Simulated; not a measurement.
# Ga2Sc3S8NaSn, a composed functional: a self-consistent calculation at fixed positions

Program: an electronic-structure code (development build), plane waves with its own PAW datasets. The cell is a crystal's, with a point defect. It was generated, and needn't be a real material.

## Input

Lengths are in Å, energies in eV and positions fractional. Keys for the starting density, mixing and convergence are left out.

```yaml
crystal:
  lattice:
    - [3.850311, 6.590798, -0.024832]
    - [-3.760785, 6.53911, -0.008281]
    - [-0.013257, -0.015312, 6.001473]
  atoms:
    - { symbol: Ga, position: [0.682693, 0.655715, 0.438542] }
    - { symbol: Ga, position: [0.387512, 0.314402, 0.567838] }
    - { symbol: Sc, position: [0.513276, 0.501233, 0.991512] }
    - { symbol: Sc, position: [0.018016, 0.504583, 0.990854] }
    - { symbol: Sc, position: [0.521542, 0.0034, 0.984389] }
    - { symbol: S, position: [0.668273, 0.64597, 0.774896] }
    - { symbol: S, position: [0.34102, 0.362739, 0.244355] }
    - { symbol: S, position: [0.350445, 0.789547, 0.225274] }
    - { symbol: S, position: [0.834308, 0.368669, 0.27257] }
    - { symbol: S, position: [0.795892, 0.834818, 0.254372] }
    - { symbol: S, position: [0.173831, 0.168381, 0.760141] }
    - { symbol: S, position: [0.179519, 0.667478, 0.771389] }
    - { symbol: S, position: [0.662948, 0.165849, 0.756828] }
    - { symbol: Na, position: [0.984988, 0.996239, 0.445558] }
    - { symbol: Sn, position: [0.904781, 0.003822, 0.014877] }
kpoints:
  mp_grid: { grid: [3, 3, 3], shift: [0.0, 0.5, 0.5] }
magnetization:
  spin_polarized: false
scf:
  occupations: { method: fermi_dirac, width: 0.1024 }
  lower_state_search: "off"
hamiltonian:
  pseudopotentials: { kind: paw }
  xc: { exchange: r2scan, correlation: pbe }
basis:
  ecutwfc: 500
```

## Result

- Free energy: -28791.1516 eV per cell, -1919.4101 eV per atom (its zero depends on the PAW datasets)
- Energy extrapolated to zero smearing: -28791.0695 eV per cell
- Valence electrons: 130
- k-points at the start of the run: 14
- Spin: not polarised

Electrons near each atom are the smooth valence density's integral over a sphere (radii in Å: Ga 1.40, Sc 1.40, S 1.32, Na 1.40, Sn 1.40). The spheres may overlap, only waves up to 11 Å⁻¹ are summed, and the values aren't ionic charges.

| Atom | Electrons |
|---|---|
| Ga 1 | 12.70 |
| Ga 2 | 12.52 |
| Sc 3 | 9.77 |
| Sc 4 | 9.46 |
| Sc 5 | 9.61 |
| S 6 | 5.74 |
| S 7 | 5.72 |
| S 8 | 5.42 |
| S 9 | 5.55 |
| S 10 | 5.72 |
| S 11 | 5.31 |
| S 12 | 5.42 |
| S 13 | 5.83 |
| Na 14 | 8.45 |
| Sn 15 | 12.54 |

Long-wave Fourier components of the smooth valence density, as its integral over the cell times exp(-iG·r), in electrons:

| h k l | d, Å | Re | Im |
|---|---|---|---|
| 1 0 0 | 6.623 | -7.26 | 12.0 |
| 1 1 0 | 6.564 | -0.15 | 10.0 |
| 0 1 0 | 6.546 | -3.72 | 0.38 |
| 0 0 1 | 6.001 | 12.5 | -1.56 |
| 1 0 -1 | 4.461 | -4.37 | 6.93 |
| 1 1 -1 | 4.441 | 9.05 | 8.42 |
| 1 0 1 | 4.433 | 12.3 | -2.73 |
| 0 1 1 | 4.426 | 13.7 | 0.76 |
| 0 1 -1 | 4.421 | -4.62 | 3.09 |
| 1 1 1 | 4.418 | -4.72 | 2.71 |
| 2 1 0 | 3.816 | 21.9 | 0.96 |
| 1 -1 0 | 3.805 | 26.8 | 2.52 |
| 1 2 0 | 3.772 | 27.5 | 8.74 |
| 2 0 0 | 3.312 | 11.8 | 7.13 |

This state isn't known to be the ground state.
